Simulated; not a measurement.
# Lu2P2O8, r2SCAN: a self-consistent calculation at fixed positions

Program: an electronic-structure code (development build), plane waves with its own PAW datasets. The cell is a slab in vacuum. It was generated, and needn't be a real material.

## Input

Lengths are in Å, energies in eV and positions fractional. Keys for the starting density, mixing and convergence are left out.

```yaml
crystal:
  lattice:
    - [5.784671, 0.0, 0.0]
    - [-1.638856, 5.585478, 0.0]
    - [0.0, 0.0, 20.3919174]
  atoms:
    - { symbol: Lu, position: [0.690855, 0.815454, 0.41683182] }
    - { symbol: Lu, position: [0.876021, 0.645329, 0.58316818] }
    - { symbol: P, position: [0.086803, 0.447561, 0.4717185] }
    - { symbol: P, position: [0.496066, 0.013076, 0.52988716] }
    - { symbol: O, position: [0.321944, 0.528894, 0.44052533] }
    - { symbol: O, position: [0.421096, 0.07265, 0.46048929] }
    - { symbol: O, position: [0.988118, 0.18578, 0.43353349] }
    - { symbol: O, position: [0.649587, 0.872102, 0.53975043] }
    - { symbol: O, position: [0.229791, 0.931634, 0.56941264] }
    - { symbol: O, position: [0.937265, 0.60725, 0.48298999] }
    - { symbol: O, position: [0.559176, 0.252892, 0.57866851] }
    - { symbol: O, position: [0.133739, 0.381829, 0.5512489] }
kpoints:
  mp_grid: { grid: [3, 3, 1], shift: [0.5, 0.5, 0.0] }
magnetization:
  spin_polarized: false
scf:
  occupations: { method: fermi_dirac }
  lower_state_search: "off"
hamiltonian:
  pseudopotentials: { kind: paw }
  xc: r2scan
efield:
  axis: 3
  dipole_correction: true
basis:
  ecutwfc: 500
```

## Result

- Free energy: -35558.7999 eV per cell, -2963.2333 eV per atom (its zero depends on the PAW datasets)
- Energy extrapolated to zero smearing: -35558.7492 eV per cell
- Valence electrons: 108
- k-points at the start of the run: 5
- Spin: not polarised

Electrons near each atom are the smooth valence density's integral over a sphere (radii in Å: Lu 1.40, P 1.39, O 0.95). The spheres may overlap, only waves up to 11 Å⁻¹ are summed, and the values aren't ionic charges.

| Atom | Electrons |
|---|---|
| Lu 1 | 22.53 |
| Lu 2 | 22.78 |
| P 3 | 9.40 |
| P 4 | 9.40 |
| O 5 | 5.98 |
| O 6 | 5.81 |
| O 7 | 5.74 |
| O 8 | 6.10 |
| O 9 | 5.75 |
| O 10 | 6.06 |
| O 11 | 5.72 |
| O 12 | 5.68 |

Long-wave Fourier components of the smooth valence density, as its integral over the cell times exp(-iG·r), in electrons:

| h k l | d, Å | Re | Im |
|---|---|---|---|
| 0 0 1 | 20.392 | -97.4 | 2.14 |
| 0 0 2 | 10.196 | 68.8 | -3.64 |
| 0 0 3 | 6.797 | -30.6 | 3.93 |
| 0 1 0 | 5.585 | -2.15 | 28.6 |
| 1 0 0 | 5.551 | 6.27 | 24.5 |
| 0 1 1 | 5.387 | 3.02 | -32.1 |
| 0 1 -1 | 5.387 | 0.77 | -17.2 |
| 1 0 1 | 5.356 | -3.89 | -12.8 |
| 1 0 -1 | 5.356 | -7.24 | -28.2 |
| 0 0 4 | 5.098 | -6.96 | -2.83 |
| 0 1 2 | 4.899 | -2.88 | 26.6 |
| 0 1 -2 | 4.899 | 0.45 | 1.90 |
| 1 0 2 | 4.875 | 1.04 | -2.81 |
| 1 0 -2 | 4.875 | 6.29 | 23.2 |

This state isn't known to be the ground state.
